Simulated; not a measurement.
# Cd2MoBr5INa, PBE: a self-consistent calculation at fixed positions

Program: an electronic-structure code (development build), plane waves with its own PAW datasets. The cell is a crystal's, with a point defect. It was generated, and needn't be a real material.

## Input

Lengths are in Å, energies in eV and positions fractional. Keys for the starting density, mixing and convergence are left out.

```yaml
crystal:
  lattice:
    - [-0.000978, 5.281959, 5.123161]
    - [5.095504, -0.067977, 5.19016]
    - [5.078286, 5.331739, -0.050758]
  atoms:
    - { symbol: Cd, position: [0.748368, 0.75424, 0.74308] }
    - { symbol: Cd, position: [0.25442, 0.25051, 0.245125] }
    - { symbol: Mo, position: [0.490443, 0.501691, 0.494852] }
    - { symbol: Br, position: [0.264344, 0.740314, 0.729836] }
    - { symbol: Br, position: [0.738164, 0.269742, 0.73632] }
    - { symbol: Br, position: [0.739946, 0.265609, 0.263469] }
    - { symbol: Br, position: [0.26417, 0.732236, 0.262223] }
    - { symbol: I, position: [0.737255, 0.737413, 0.264051] }
    - { symbol: Br, position: [0.265259, 0.267014, 0.728106] }
    - { symbol: Na, position: [0.999219, 0.00445, 0.000834] }
kpoints:
  mp_grid: { grid: [3, 3, 3], shift: [0.0, 0.5, 0.5] }
magnetization:
  spin_polarized: false
scf:
  occupations: { method: fermi_dirac }
  lower_state_search: "off"
hamiltonian:
  pseudopotentials: { kind: paw }
  xc: pbe
basis:
  ecutwfc: 420
```

## Result

- Free energy: -44383.6551 eV per cell, -4438.3655 eV per atom (its zero depends on the PAW datasets)
- Energy extrapolated to zero smearing: -44383.5533 eV per cell
- Valence electrons: 115
- k-points at the start of the run: 14
- Spin: not polarised

Electrons near each atom are the smooth valence density's integral over a sphere (radii in Å: Cd 1.40, Mo 1.40, Br 1.40, I 1.40, Na 1.40). The spheres may overlap, only waves up to 11 Å⁻¹ are summed, and the values aren't ionic charges.

| Atom | Electrons |
|---|---|
| Cd 1 | 18.50 |
| Cd 2 | 18.50 |
| Mo 3 | 12.91 |
| Br 4 | 6.18 |
| Br 5 | 6.09 |
| Br 6 | 6.20 |
| Br 7 | 6.14 |
| I 8 | 15.22 |
| Br 9 | 6.19 |
| Na 10 | 8.43 |

Long-wave Fourier components of the smooth valence density, as its integral over the cell times exp(-iG·r), in electrons:

| h k l | d, Å | Re | Im |
|---|---|---|---|
| 0 1 0 | 6.062 | -7.30 | 8.92 |
| 0 0 1 | 6.035 | -8.11 | -9.45 |
| 1 0 0 | 5.961 | -7.83 | 8.39 |
| 1 1 1 | 5.960 | -6.29 | 7.89 |
| 1 0 1 | 5.340 | 3.94 | 0.28 |
| 1 1 0 | 5.181 | -13.5 | -0.46 |
| 0 1 1 | 5.087 | 3.79 | -0.79 |
| 0 1 -1 | 3.761 | 31.3 | -3.42 |
| 1 -1 0 | 3.690 | 46.8 | 1.11 |
| 2 1 1 | 3.678 | 30.9 | 0.07 |
| 1 1 2 | 3.677 | 46.6 | 2.38 |
| 1 2 1 | 3.636 | 30.9 | -0.79 |
| 1 0 -1 | 3.624 | 30.9 | -1.96 |
| 1 -1 1 | 3.220 | -2.37 | -8.23 |

This state isn't known to be the ground state.
